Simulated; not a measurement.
# CaCuGa3, r2SCAN with spin-orbit coupling: a self-consistent calculation at fixed positions

Program: an electronic-structure code (development build), plane waves with its own PAW datasets. The cell is a known structure type with other elements put in, then strained and with its atoms displaced. It was generated, and needn't be a real material.

## Input

Lengths are in Å, energies in eV and positions fractional. Keys for the starting density, mixing and convergence are left out.

```yaml
crystal:
  lattice:
    - [-0.001497, 4.113626, -0.002977]
    - [4.120396, -0.001497, -0.002611]
    - [2.062726, 2.059801, -5.170536]
  atoms:
    - { symbol: Ca, position: [0.16715, 0.160423, 0.713818] }
    - { symbol: Cu, position: [0.56668, 0.540354, 0.947253] }
    - { symbol: Ga, position: [0.889588, 0.352113, 0.227746] }
    - { symbol: Ga, position: [0.39811, 0.898693, 0.262994] }
    - { symbol: Ga, position: [0.737122, 0.762028, 0.528079] }
kpoints:
  mp_grid: { grid: [5, 5, 4], shift: [0.5, 0.0, 0.0] }
magnetization:
  noncollinear: true
  spin_orbit: true
scf:
  occupations: { method: fermi_dirac, width: 0.0158 }
hamiltonian:
  pseudopotentials: { kind: paw_fr }
  xc: r2scan
basis:
  ecutwfc: 500
```

## Result

- Free energy: -19815.4288 eV per cell, -3963.0858 eV per atom (its zero depends on the PAW datasets)
- Energy extrapolated to zero smearing: -19815.4285 eV per cell
- Valence electrons: 68
- k-points at the start of the run: 51
- Spin: spinor wavefunctions, with every site's spin moment under 0.01 μB

Electrons near each atom are the smooth valence density's integral over a sphere (radii in Å: Ca 1.40, Cu 1.40, Ga 1.40). The spheres may overlap, only waves up to 11 Å⁻¹ are summed, and the values aren't ionic charges.

| Atom | Electrons |
|---|---|
| Ca 1 | 8.55 |
| Cu 2 | 18.83 |
| Ga 3 | 12.22 |
| Ga 4 | 12.25 |
| Ga 5 | 12.57 |

Long-wave Fourier components of the smooth valence density, as its integral over the cell times exp(-iG·r), in electrons:

| h k l | d, Å | Re | Im |
|---|---|---|---|
| 0 0 1 | 5.168 | 4.06 | -7.12 |
| 0 1 1 | 3.829 | -17.4 | -10.2 |
| 0 1 0 | 3.826 | -9.08 | 6.50 |
| 1 0 1 | 3.824 | -9.91 | -2.46 |
| 1 0 0 | 3.820 | -12.5 | 11.4 |
| 1 -1 0 | 2.912 | 10.7 | 0.86 |
| 1 1 1 | 2.910 | 10.4 | -6.15 |
| 0 1 2 | 2.645 | -17.8 | 8.90 |
| 1 0 2 | 2.643 | -12.4 | 4.52 |
| 0 1 -1 | 2.641 | -14.8 | -2.07 |
| 1 0 -1 | 2.639 | -11.4 | 0.57 |
| 0 0 2 | 2.584 | -2.10 | 2.38 |
| 1 1 2 | 2.538 | 6.72 | 22.6 |
| 1 -1 1 | 2.537 | 5.49 | 23.4 |

This state isn't known to be the ground state.
